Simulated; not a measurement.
# LaNi5, a composed functional: a self-consistent calculation at fixed positions

Program: an electronic-structure code (development build), plane waves with its own PAW datasets. The cell is a known structure type with other elements put in, at an estimated volume. It was generated, and needn't be a real material.

## Input

Lengths are in Å, energies in eV and positions fractional. Keys for the starting density, mixing and convergence are left out.

```yaml
crystal:
  lattice:
    - [5.029735, 0.0, 0.0]
    - [-2.514867, 4.355881, 0.0]
    - [0.0, 0.0, 3.935055]
  atoms:
    - { symbol: La, position: [0.0, 0.0, 0.0] }
    - { symbol: Ni, position: [0.5, 0.0, 0.5] }
    - { symbol: Ni, position: [0.5, 0.5, 0.5] }
    - { symbol: Ni, position: [0.0, 0.5, 0.5] }
    - { symbol: Ni, position: [0.3333, 0.6667, 0.0] }
    - { symbol: Ni, position: [0.6666, 0.3333, 0.0] }
kpoints:
  mp_grid: { grid: [4, 4, 5], shift: [0.0, 0.0, 0.0] }
magnetization:
  spin_polarized: false
scf:
  occupations: { method: fermi_dirac }
  lower_state_search: "off"
hamiltonian:
  pseudopotentials: { kind: paw }
  xc: { exchange: { pbe: 0.9, rpw86: 0.1 }, correlation: vwn5 }
basis:
  ecutwfc: 420
```

## Result

- Free energy: -35689.0886 eV per cell, -5948.1814 eV per atom (its zero depends on the PAW datasets)
- Energy extrapolated to zero smearing: -35688.9724 eV per cell
- Valence electrons: 101
- k-points at the start of the run: 21
- Spin: not polarised

Electrons near each atom are the smooth valence density's integral over a sphere (radii in Å: La 1.40, Ni 1.38). The spheres may overlap, only waves up to 11 Å⁻¹ are summed, and the values aren't ionic charges.

| Atom | Electrons |
|---|---|
| La 1 | 8.39 |
| Ni 2 | 17.85 |
| Ni 3 | 17.85 |
| Ni 4 | 17.85 |
| Ni 5 | 17.85 |
| Ni 6 | 17.85 |

Long-wave Fourier components of the smooth valence density, as its integral over the cell times exp(-iG·r), in electrons:

| h k l | d, Å | Re | Im |
|---|---|---|---|
| 0 1 0 | 4.356 | -24.8 | 0.00 |
| 1 -1 0 | 4.356 | -24.8 | 0.00 |
| 1 0 0 | 4.356 | -24.8 | 0.00 |
| 0 0 1 | 3.935 | -9.20 | 0.00 |
| 0 1 1 | 2.920 | 3.88 | 0.00 |
| 0 1 -1 | 2.920 | 3.88 | 0.00 |
| 1 0 1 | 2.920 | 3.87 | 0.00 |
| 1 0 -1 | 2.920 | 3.87 | 0.00 |
| 1 -1 1 | 2.920 | 3.87 | 0.00 |
| 1 -1 -1 | 2.920 | 3.87 | 0.00 |
| 1 1 0 | 2.515 | 15.1 | 0.01 |
| 1 -2 0 | 2.515 | 15.1 | 0.01 |
| 2 -1 0 | 2.515 | 15.1 | 0.02 |
| 0 2 0 | 2.178 | 24.3 | 0.00 |

This state isn't known to be the ground state.
